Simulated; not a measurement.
# F14I2, r2SCAN: a self-consistent calculation at fixed positions

Program: an electronic-structure code (development build), plane waves with its own PAW datasets. The cell is a known structure type with other elements put in, at an estimated volume, with no exact symmetry. It was generated, and needn't be a real material.

## Input

Lengths are in Å, energies in eV and positions fractional. Keys for the starting density, mixing and convergence are left out.

```yaml
crystal:
  lattice:
    - [-8.81438211, -0.0265873, -0.0179149]
    - [-0.00719825, -4.4802133, 3.0818414]
    - [0.01978458, 4.51934153, 3.1383669]
  atoms:
    - { symbol: F, position: [0.929753, 0.1518, 0.340857] }
    - { symbol: F, position: [0.065857, 0.359512, 0.157388] }
    - { symbol: F, position: [0.56843, 0.663533, 0.827307] }
    - { symbol: F, position: [0.424638, 0.835558, 0.664489] }
    - { symbol: I, position: [0.012401, 0.000196, 0.006725] }
    - { symbol: I, position: [0.506835, 0.493794, 0.502341] }
    - { symbol: F, position: [0.165016, 0.924724, 0.168652] }
    - { symbol: F, position: [0.833992, 0.162103, 0.91992] }
    - { symbol: F, position: [0.329617, 0.42955, 0.663534] }
    - { symbol: F, position: [0.66351, 0.658989, 0.412084] }
    - { symbol: F, position: [0.997345, 0.313112, 0.293263] }
    - { symbol: F, position: [0.501581, 0.794691, 0.795437] }
    - { symbol: F, position: [0.885601, 0.930789, 0.249188] }
    - { symbol: F, position: [0.114977, 0.271436, 0.940158] }
    - { symbol: F, position: [0.618118, 0.439175, 0.757461] }
    - { symbol: F, position: [0.389955, 0.783417, 0.425611] }
kpoints:
  mp_grid: { grid: [2, 4, 4], shift: [0.0, 0.5, 0.5] }
magnetization:
  spin_polarized: false
scf:
  occupations: { method: fermi_dirac }
  lower_state_search: "off"
hamiltonian:
  pseudopotentials: { kind: paw }
  xc: r2scan
basis:
  ecutwfc: 500
```

## Result

- Free energy: -26253.7690 eV per cell, -1640.8606 eV per atom (its zero depends on the PAW datasets)
- Energy extrapolated to zero smearing: -26253.7403 eV per cell
- Valence electrons: 132
- k-points at the start of the run: 16
- Spin: not polarised

Electrons near each atom are the smooth valence density's integral over a sphere (radii in Å: F 0.96, I 1.40). The spheres may overlap, only waves up to 11 Å⁻¹ are summed, and the values aren't ionic charges.

| Atom | Electrons |
|---|---|
| F 1 | 8.55 |
| F 2 | 9.07 |
| F 3 | 9.61 |
| F 4 | 8.78 |
| I 5 | 17.27 |
| I 6 | 17.31 |
| F 7 | 6.90 |
| F 8 | 6.78 |
| F 9 | 6.80 |
| F 10 | 6.84 |
| F 11 | 9.23 |
| F 12 | 10.19 |
| F 13 | 7.52 |
| F 14 | 7.56 |
| F 15 | 7.56 |
| F 16 | 7.24 |

Long-wave Fourier components of the smooth valence density, as its integral over the cell times exp(-iG·r), in electrons:

| h k l | d, Å | Re | Im |
|---|---|---|---|
| 1 0 0 | 8.814 | 0.20 | -0.36 |
| 0 0 1 | 5.147 | 0.17 | -0.89 |
| 0 1 0 | 5.087 | -0.93 | 0.58 |
| 0 1 -1 | 4.500 | 36.9 | 1.08 |
| 1 0 -1 | 4.458 | 39.5 | 37.0 |
| 1 0 1 | 4.432 | 39.6 | -39.5 |
| 2 0 0 | 4.407 | 43.4 | -2.77 |
| 1 1 0 | 4.406 | 37.3 | -38.6 |
| 1 -1 0 | 4.405 | 36.1 | 35.5 |
| 1 1 -1 | 4.017 | -2.46 | -0.49 |
| 1 -1 1 | 3.998 | 0.61 | 1.80 |
| 2 0 -1 | 3.359 | -2.64 | -15.0 |
| 2 0 1 | 3.337 | 2.32 | -17.5 |
| 2 1 0 | 3.331 | -2.95 | 17.8 |

This state isn't known to be the ground state.
